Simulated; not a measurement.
# PdS2Cr, CAM-B3LYP: a self-consistent calculation at fixed positions

Program: an electronic-structure code (development build), plane waves with its own PAW datasets. The cell is a known structure type with other elements put in, then strained and with its atoms displaced. It was generated, and needn't be a real material.

## Input

Lengths are in Å, energies in eV and positions fractional. Keys for the starting density, mixing and convergence are left out.

```yaml
crystal:
  lattice:
    - [1.706931, 3.056753, 0.056281]
    - [-1.748821, 3.080939, 0.013704]
    - [0.097481, -1.966639, 6.465382]
  atoms:
    - { symbol: Pd, position: [0.092794, 0.99162, 0.993255], spin: 1.0 }
    - { symbol: S, position: [0.203524, 0.055762, 0.416759], spin: 0.0 }
    - { symbol: S, position: [0.271876, 0.255985, 0.746542], spin: 0.0 }
    - { symbol: Cr, position: [0.843639, 0.877144, 0.550427], spin: -3.0 }
kpoints:
  mp_grid: { grid: [6, 6, 3], shift: [0, 0, 0] }
magnetization:
  spin_polarized: true
scf:
  occupations: { method: fermi_dirac, width: 0.1193 }
hamiltonian:
  pseudopotentials: { kind: paw }
  xc: cam_b3lyp
basis:
  ecutwfc: 420
```

## Result

- Free energy: -12186.3875 eV per cell, -3046.5969 eV per atom (its zero depends on the PAW datasets)
- Energy extrapolated to zero smearing: -12186.3870 eV per cell
- Valence electrons: 44
- k-points at the start of the run: 56
- Spin: collinear
- Total spin moment of the cell: about -3.6 μB

Electrons near each atom are the smooth valence density's integral over a sphere (radii in Å: Pd 1.40, S 1.32, Cr 1.40). The spheres may overlap, only waves up to 11 Å⁻¹ are summed, and the values aren't ionic charges. The spin moments are the program's own, from other spheres that don't overlap.

| Atom | Electrons | Spin moment, μB |
|---|---|---|
| Pd 1 | 17.22 | -0.13 |
| S 2 | 5.94 | 0.03 |
| S 3 | 5.73 | -0.01 |
| Cr 4 | 14.19 | -2.70 |

Long-wave Fourier components of the smooth valence density, as its integral over the cell times exp(-iG·r), in electrons:

| h k l | d, Å | Re | Im |
|---|---|---|---|
| 0 0 1 | 6.486 | -0.12 | 7.10 |
| 0 0 2 | 3.243 | 18.9 | -2.34 |
| 1 1 -1 | 3.019 | 16.4 | -9.94 |
| 0 1 0 | 2.988 | 20.8 | 3.72 |
| 1 0 0 | 2.972 | 15.3 | -3.58 |
| 1 1 0 | 2.946 | 5.62 | 1.20 |
| 0 1 -1 | 2.901 | 3.09 | -6.01 |
| 1 0 -1 | 2.833 | 4.87 | -12.6 |
| 1 0 1 | 2.588 | 2.66 | -9.37 |
| 1 1 -2 | 2.567 | 2.31 | -1.52 |
| 0 1 1 | 2.559 | 2.52 | -2.99 |
| 1 1 1 | 2.438 | 6.54 | -12.7 |
| 0 1 -2 | 2.402 | 11.4 | 7.55 |
| 1 0 -2 | 2.334 | 6.15 | 2.37 |

This state isn't known to be the ground state. A hybrid can settle in a wrong state on a partly filled d or f shell, so these values are doubtful.
